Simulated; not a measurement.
# Cm2As2, r2SCAN: a self-consistent calculation at fixed positions

Program: an electronic-structure code (development build), plane waves with its own PAW datasets. The cell is strained, with displaced atoms. It was generated, and needn't be a real material.

## Input

Lengths are in Å, energies in eV and positions fractional. Keys for the starting density, mixing and convergence are left out.

```yaml
crystal:
  lattice:
    - [-2.960107, 0.002675, 2.972549]
    - [2.95167, -0.001554, 2.964113]
    - [-0.004229, 5.90362, 0.001121]
  atoms:
    - { symbol: Cm, position: [0.078005, 0.006536, 0.465909] }
    - { symbol: Cm, position: [0.566323, 0.487067, 0.982143] }
    - { symbol: As, position: [0.954084, 0.031907, 0.019595] }
    - { symbol: As, position: [0.496074, 0.480596, 0.525973] }
kpoints:
  mp_grid: { grid: [4, 4, 3], shift: [0.0, 0.0, 0.5] }
magnetization:
  spin_polarized: true
scf:
  occupations: { method: fermi_dirac, width: 0.0152 }
hamiltonian:
  pseudopotentials: { kind: paw }
  xc: r2scan
basis:
  ecutwfc: 500
```

## Result

- Free energy: -42133.0119 eV per cell, -10533.2530 eV per atom (its zero depends on the PAW datasets)
- Energy extrapolated to zero smearing: -42133.0119 eV per cell
- Valence electrons: 66
- k-points at the start of the run: 26
- Spin: collinear
- Total spin moment of the cell: about 14.0 μB

Electrons near each atom are the smooth valence density's integral over a sphere (radii in Å: Cm 1.40, As 1.40). The spheres may overlap, only waves up to 11 Å⁻¹ are summed, and the values aren't ionic charges. The spin moments are the program's own, from other spheres that don't overlap.

| Atom | Electrons | Spin moment, μB |
|---|---|---|
| Cm 1 | 15.38 | 6.65 |
| Cm 2 | 15.45 | 6.51 |
| As 3 | 14.49 | -0.07 |
| As 4 | 14.40 | -0.08 |

Long-wave Fourier components of the smooth valence density, as its integral over the cell times exp(-iG·r), in electrons:

| h k l | d, Å | Re | Im |
|---|---|---|---|
| 0 0 1 | 5.904 | 0.33 | -0.95 |
| 1 0 0 | 4.195 | -0.92 | 2.36 |
| 0 1 0 | 4.183 | -0.14 | -5.46 |
| 1 0 1 | 3.422 | 1.17 | 6.48 |
| 1 0 -1 | 3.417 | 3.43 | 19.0 |
| 0 1 -1 | 3.414 | 0.40 | 5.32 |
| 0 1 1 | 3.412 | 0.29 | -7.91 |
| 1 1 0 | 2.968 | 37.1 | -5.48 |
| 1 -1 0 | 2.956 | 35.6 | -4.75 |
| 0 0 2 | 2.952 | 36.9 | 0.25 |
| 1 1 1 | 2.652 | 0.27 | 0.53 |
| 1 1 -1 | 2.652 | 1.67 | 1.16 |
| 1 -1 1 | 2.645 | -0.74 | 4.50 |
| 1 -1 -1 | 2.642 | -1.43 | 5.09 |

This state isn't known to be the ground state. An open f shell has many self-consistent states, and a run often ends in a higher one.
